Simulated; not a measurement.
# Bi2Ho2V2, r2SCAN: a self-consistent calculation at fixed positions

Program: an electronic-structure code (development build), plane waves with its own PAW datasets. The cell is a known structure type with other elements put in, at an estimated volume. It was generated, and needn't be a real material.

## Input

Lengths are in Å, energies in eV and positions fractional. Keys for the starting density, mixing and convergence are left out.

```yaml
crystal:
  lattice:
    - [3.945385, 0.0, 0.0]
    - [0.0, 3.945385, 0.0]
    - [0.0, 0.0, 8.347813]
  atoms:
    - { symbol: Bi, position: [0.0, 0.0, 0.0] }
    - { symbol: Bi, position: [0.5, 0.5, 0.0] }
    - { symbol: Ho, position: [0.0, 0.5, 0.28294] }
    - { symbol: Ho, position: [0.5, 0.0, 0.71706] }
    - { symbol: V, position: [0.0, 0.5, 0.6271] }
    - { symbol: V, position: [0.5, 0.0, 0.3729] }
kpoints:
  mp_grid: { grid: [5, 5, 2], shift: [0.0, 0.0, 0.5] }
magnetization:
  spin_polarized: false
scf:
  occupations: { method: fermi_dirac }
  lower_state_search: standard
hamiltonian:
  pseudopotentials: { kind: paw }
  xc: r2scan
basis:
  ecutwfc: 500
```

## Result

- Free energy: -53304.8896 eV per cell, -8884.1483 eV per atom (its zero depends on the PAW datasets)
- Energy extrapolated to zero smearing: -53304.4782 eV per cell
- Valence electrons: 98
- k-points at the start of the run: 25 (the crystal's symmetry wasn't imposed)
- Spin: not polarised

Electrons near each atom are the smooth valence density's integral over a sphere (radii in Å: Bi 1.40, Ho 1.40, V 1.40). The spheres may overlap, only waves up to 11 Å⁻¹ are summed, and the values aren't ionic charges.

| Atom | Electrons |
|---|---|
| Bi 1 | 13.26 |
| Bi 2 | 13.26 |
| Ho 3 | 19.21 |
| Ho 4 | 19.20 |
| V 5 | 11.87 |
| V 6 | 11.87 |

Long-wave Fourier components of the smooth valence density, as its integral over the cell times exp(-iG·r), in electrons:

| h k l | d, Å | Re | Im |
|---|---|---|---|
| 0 0 1 | 8.348 | 2.15 | 0.00 |
| 0 0 2 | 4.174 | -9.45 | 0.00 |
| 0 1 1 | 3.567 | 0.00 | 16.3 |
| 0 1 -1 | 3.567 | 0.00 | -16.3 |
| 1 0 1 | 3.567 | 0.00 | -16.3 |
| 1 0 -1 | 3.567 | 0.00 | 16.3 |
| 0 1 2 | 2.867 | 0.00 | 5.52 |
| 0 1 -2 | 2.867 | 0.00 | -5.52 |
| 1 0 2 | 2.867 | 0.00 | -5.52 |
| 1 0 -2 | 2.867 | 0.00 | 5.52 |
| 1 1 0 | 2.790 | -26.6 | 0.00 |
| 1 -1 0 | 2.790 | -26.6 | 0.00 |
| 0 0 3 | 2.783 | 40.6 | 0.00 |
| 1 1 1 | 2.646 | 29.1 | -0.01 |

This state isn't known to be the ground state.
